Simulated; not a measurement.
# Zr6Al2Co, a composed functional: a self-consistent calculation at fixed positions

Program: an electronic-structure code (development build), plane waves with its own PAW datasets. The cell is a known structure type with other elements put in, at an estimated volume. It was generated, and needn't be a real material.

## Input

Lengths are in Å, energies in eV and positions fractional. Keys for the starting density, mixing and convergence are left out.

```yaml
crystal:
  lattice:
    - [7.80624, 0.0, 0.0]
    - [-3.90312, 6.760404, 0.0]
    - [0.0, 0.0, 3.311741]
  atoms:
    - { symbol: Zr, position: [0.2531, 0.0, 0.5] }
    - { symbol: Zr, position: [0.7469, 0.7469, 0.5] }
    - { symbol: Zr, position: [0.0, 0.2531, 0.5] }
    - { symbol: Al, position: [0.3333, 0.6667, 0.5] }
    - { symbol: Al, position: [0.6667, 0.3333, 0.5] }
    - { symbol: Co, position: [0.0, 0.0, 0.0] }
    - { symbol: Zr, position: [0.6035, 0.0, 0.0] }
    - { symbol: Zr, position: [0.3965, 0.3965, 0.0] }
    - { symbol: Zr, position: [0.0, 0.6035, 0.0] }
kpoints:
  mp_grid: { grid: [2, 2, 3], shift: [0, 0, 0] }
magnetization:
  spin_polarized: false
scf:
  occupations: { method: fermi_dirac }
hamiltonian:
  pseudopotentials: { kind: paw }
  xc: { exchange: pbe, correlation: pbe, exx: { coeff: 0.12 } }
basis:
  ecutwfc: 420
```

## Result

The hybrid ran on the mesh above. Its free energy and density were then corrected to a 3×3×5 mesh, by adding the change that a PBE run showed between the two meshes.

- Free energy: -31311.9523 eV per cell, -3479.1058 eV per atom (its zero depends on the PAW datasets)
- Valence electrons: 95
- k-points at the start of the run: 6
- Spin: not polarised

Electrons near each atom are the smooth valence density's integral over a sphere (radii in Å: Zr 1.40, Al 1.40, Co 1.39). The spheres may overlap, only waves up to 11 Å⁻¹ are summed, and the values aren't ionic charges.

| Atom | Electrons |
|---|---|
| Zr 1 | 10.14 |
| Zr 2 | 10.14 |
| Zr 3 | 10.14 |
| Al 4 | 2.31 |
| Al 5 | 2.31 |
| Co 6 | 17.08 |
| Zr 7 | 10.02 |
| Zr 8 | 10.03 |
| Zr 9 | 10.02 |

Long-wave Fourier components of the smooth valence density, as its integral over the cell times exp(-iG·r), in electrons:

| h k l | d, Å | Re | Im |
|---|---|---|---|
| 0 1 0 | 6.760 | 17.5 | 0.00 |
| 1 0 0 | 6.760 | 17.5 | 0.00 |
| 1 -1 0 | 6.760 | 17.5 | 0.00 |
| 1 1 0 | 3.903 | -1.58 | 1.11 |
| 1 -2 0 | 3.903 | -1.58 | 1.11 |
| 2 -1 0 | 3.903 | -1.58 | -1.11 |
| 0 2 0 | 3.380 | 16.1 | 0.00 |
| 2 0 0 | 3.380 | 16.1 | 0.00 |
| 2 -2 0 | 3.380 | 16.1 | 0.00 |
| 0 0 1 | 3.312 | 11.5 | 0.00 |
| 0 1 1 | 2.974 | 4.17 | 0.00 |
| 0 1 -1 | 2.974 | 4.17 | 0.00 |
| 1 0 1 | 2.974 | 4.17 | 0.00 |
| 1 0 -1 | 2.974 | 4.17 | 0.00 |

This state isn't known to be the ground state.
